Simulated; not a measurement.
# O2NaMn, B3LYP: a self-consistent calculation at fixed positions

Program: an electronic-structure code (development build), plane waves with its own PAW datasets. The cell is strained, with displaced atoms. It was generated, and needn't be a real material.

## Input

Lengths are in Å, energies in eV and positions fractional. Keys for the starting density, mixing and convergence are left out.

```yaml
crystal:
  lattice:
    - [-0.002173, 2.876605, 0.006191]
    - [2.836359, -1.440441, -0.037998]
    - [-0.509037, 1.427229, -5.304762]
  atoms:
    - { symbol: O, position: [0.284082, 0.754062, 0.214501] }
    - { symbol: O, position: [0.736839, 0.233267, 0.795611] }
    - { symbol: Na, position: [0.49052, 0.480756, 0.499584] }
    - { symbol: Mn, position: [0.026244, 0.994571, 0.001207], spin: 4.5 }
kpoints:
  mp_grid: { grid: [4, 4, 2], shift: [0, 0, 0] }
magnetization:
  spin_polarized: true
scf:
  occupations: { method: methfessel_paxton, width: 0.0259 }
hamiltonian:
  pseudopotentials: { kind: paw }
  xc: b3lyp
basis:
  ecutwfc: 420
```

## Result

The hybrid ran on the mesh above. Its free energy and density were then corrected to a 7×6×4 mesh, by adding the change that a BLYP run showed between the two meshes.

- Free energy: -6535.9580 eV per cell, -1633.9895 eV per atom (its zero depends on the PAW datasets)
- Valence electrons: 36
- k-points at the start of the run: 20
- Spin: collinear
- Total spin moment of the cell: about 4.0 μB

Electrons near each atom are the smooth valence density's integral over a sphere (radii in Å: O 0.95, Na 1.40, Mn 1.40). The spheres may overlap, only waves up to 11 Å⁻¹ are summed, and the values aren't ionic charges. The spin moments are the program's own, from other spheres that don't overlap.

| Atom | Electrons | Spin moment, μB |
|---|---|---|
| O 1 | 5.74 | 0.07 |
| O 2 | 5.75 | 0.08 |
| Na 3 | 8.57 | 0.00 |
| Mn 4 | 14.75 | 3.32 |

Long-wave Fourier components of the smooth valence density, as the integral over the cell of the density times exp(-iG·r), in electrons:

| h k l | d, Å | Re | Im |
|---|---|---|---|
| 0 0 1 | 5.314 | 7.77 | -0.22 |
| 0 1 0 | 2.826 | 3.94 | -0.43 |
| 0 0 2 | 2.657 | 8.52 | 0.35 |
| 0 1 -1 | 2.585 | 7.77 | 0.57 |
| 1 0 0 | 2.514 | 1.67 | -1.79 |
| 1 -1 1 | 2.513 | 1.43 | -1.33 |
| 1 -1 0 | 2.475 | 7.17 | -1.34 |
| 1 0 1 | 2.467 | 7.22 | -0.41 |
| 0 1 1 | 2.413 | 22.3 | 1.04 |
| 1 0 -1 | 2.118 | 19.5 | -1.13 |
| 1 -1 2 | 2.112 | 19.2 | -3.01 |
| 1 -1 -1 | 2.045 | 0.06 | -0.96 |
| 1 0 2 | 2.036 | -0.05 | -1.44 |
| 0 1 -2 | 2.021 | -1.06 | -0.59 |

This state isn't known to be the ground state. The atoms' spin moments are those before the correction to the finer mesh.
